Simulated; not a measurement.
# Pr3Mg3Pt3, PBE: a self-consistent calculation at fixed positions

Program: an electronic-structure code (development build), plane waves with its own PAW datasets. The cell is a crystal's, with a point defect. It was generated, and needn't be a real material.

## Input

Lengths are in Å, energies in eV and positions fractional. Keys for the starting density, mixing and convergence are left out.

```yaml
crystal:
  lattice:
    - [7.433364, -0.148441, 0.016921]
    - [-3.845236, 6.738551, 0.106572]
    - [0.009281, 0.072856, 4.066705]
  atoms:
    - { symbol: Pr, position: [0.580732, 0.997838, 0.997415] }
    - { symbol: Pr, position: [0.415127, 0.40904, 0.047567] }
    - { symbol: Pr, position: [0.98071, 0.559312, 0.980688] }
    - { symbol: Mg, position: [0.23953, 0.003412, 0.523538] }
    - { symbol: Mg, position: [0.764566, 0.753561, 0.519768] }
    - { symbol: Pt, position: [0.000105, 0.225608, 0.500127] }
    - { symbol: Pt, position: [0.999005, 0.984246, 0.984011] }
    - { symbol: Pt, position: [0.677314, 0.332028, 0.512671] }
    - { symbol: Mg, position: [0.314738, 0.650247, 0.502456] }
kpoints:
  mp_grid: { grid: [3, 3, 5], shift: [0.5, 0.0, 0.5] }
magnetization:
  spin_polarized: false
scf:
  occupations: { method: fermi_dirac }
  lower_state_search: "off"
hamiltonian:
  pseudopotentials: { kind: paw }
  xc: pbe
basis:
  ecutwfc: 420
```

## Result

- Free energy: -64147.7240 eV per cell, -7127.5249 eV per atom (its zero depends on the PAW datasets)
- Energy extrapolated to zero smearing: -64147.0404 eV per cell
- Valence electrons: 123
- k-points at the start of the run: 23
- Spin: not polarised

Electrons near each atom are the smooth valence density's integral over a sphere (radii in Å: Pr 1.40, Mg 1.40, Pt 1.40). The spheres may overlap, only waves up to 11 Å⁻¹ are summed, and the values aren't ionic charges.

| Atom | Electrons |
|---|---|
| Pr 1 | 10.43 |
| Pr 2 | 10.44 |
| Pr 3 | 10.49 |
| Mg 4 | 9.15 |
| Mg 5 | 9.12 |
| Pt 6 | 16.88 |
| Pt 7 | 17.04 |
| Pt 8 | 17.02 |
| Mg 9 | 9.18 |

Long-wave Fourier components of the smooth valence density, as the integral over the cell of the density times exp(-iG·r), in electrons:

| h k l | d, Å | Re | Im |
|---|---|---|---|
| 0 1 0 | 6.657 | 6.31 | -13.9 |
| 1 -1 0 | 6.599 | 6.72 | -0.91 |
| 1 0 0 | 6.381 | 15.1 | 7.14 |
| 0 0 1 | 4.065 | -14.3 | 3.53 |
| 1 -2 0 | 3.878 | 14.1 | -2.24 |
| 1 1 0 | 3.746 | 17.7 | -5.61 |
| 2 -1 0 | 3.715 | 20.3 | 3.48 |
| 0 1 1 | 3.525 | 6.64 | 12.7 |
| 1 -1 -1 | 3.481 | 5.36 | -0.58 |
| 1 0 1 | 3.463 | 0.69 | 0.18 |
| 1 -1 1 | 3.442 | 9.85 | -2.80 |
| 0 1 -1 | 3.416 | 9.77 | 6.64 |
| 1 0 -1 | 3.395 | 4.16 | -6.34 |
| 0 2 0 | 3.329 | 5.58 | 3.68 |

This state isn't known to be the ground state. Spin polarisation was switched off, and a magnetic state may lie much lower.
